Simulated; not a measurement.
# NiIn, PBE: a self-consistent calculation at fixed positions

Program: an electronic-structure code (development build), plane waves with its own PAW datasets. The system is an isolated atom, molecule or cluster in a periodic box.

## Input

Lengths are in Å, energies in eV and positions fractional. Keys for the starting density, mixing and convergence are left out.

```yaml
crystal:
  lattice:
    - [10.287663, 0.0, 0.0]
    - [0.0, 8.113386, 0.0]
    - [0.0, 0.0, 10.404774]
  atoms:
    - { symbol: Ni, position: [0.597375, 0.108598, 0.79411] }
    - { symbol: In, position: [0.784808, 0.985157, 0.525308] }
kpoints:
  mp_grid: { grid: [1, 1, 1], shift: [0.0, 0.0, 0.0] }
magnetization:
  spin_polarized: false
scf:
  occupations: { method: fermi_dirac }
  lower_state_search: "off"
hamiltonian:
  pseudopotentials: { kind: paw }
  xc: pbe
basis:
  ecutwfc: 420
```

## Result

- Free energy: -11431.8394 eV per cell, -5715.9197 eV per atom (its zero depends on the PAW datasets)
- Energy extrapolated to zero smearing: -11431.6736 eV per cell
- Valence electrons: 31
- k-points at the start of the run: 1
- Spin: not polarised

Electrons near each atom are the smooth valence density's integral over a sphere (radii in Å: Ni 1.38, In 1.40). The spheres may overlap, only waves up to 11 Å⁻¹ are summed, and the values aren't ionic charges.

| Atom | Electrons |
|---|---|
| Ni 1 | 16.88 |
| In 2 | 11.19 |

Long-wave Fourier components of the smooth valence density, as its integral over the cell times exp(-iG·r), in electrons:

| h k l | d, Å | Re | Im |
|---|---|---|---|
| 0 0 1 | 10.405 | -7.06 | 19.0 |
| 1 0 0 | 10.288 | -11.9 | 21.9 |
| 0 1 0 | 8.113 | 25.1 | -9.84 |
| 1 0 1 | 7.316 | -17.5 | -21.5 |
| 1 0 -1 | 7.316 | 5.09 | 4.93 |
| 0 1 1 | 6.398 | 2.75 | 10.5 |
| 0 1 -1 | 6.398 | -17.5 | -18.2 |
| 1 1 0 | 6.371 | -3.18 | 27.2 |
| 1 -1 0 | 6.371 | -13.4 | 9.41 |
| 1 1 1 | 5.433 | -19.4 | -10.2 |
| 1 1 -1 | 5.433 | 14.3 | -2.01 |
| 1 -1 1 | 5.433 | -8.19 | -25.5 |
| 1 -1 -1 | 5.433 | -7.05 | 5.19 |
| 0 0 2 | 5.202 | -4.10 | 5.25 |

This state isn't known to be the ground state.
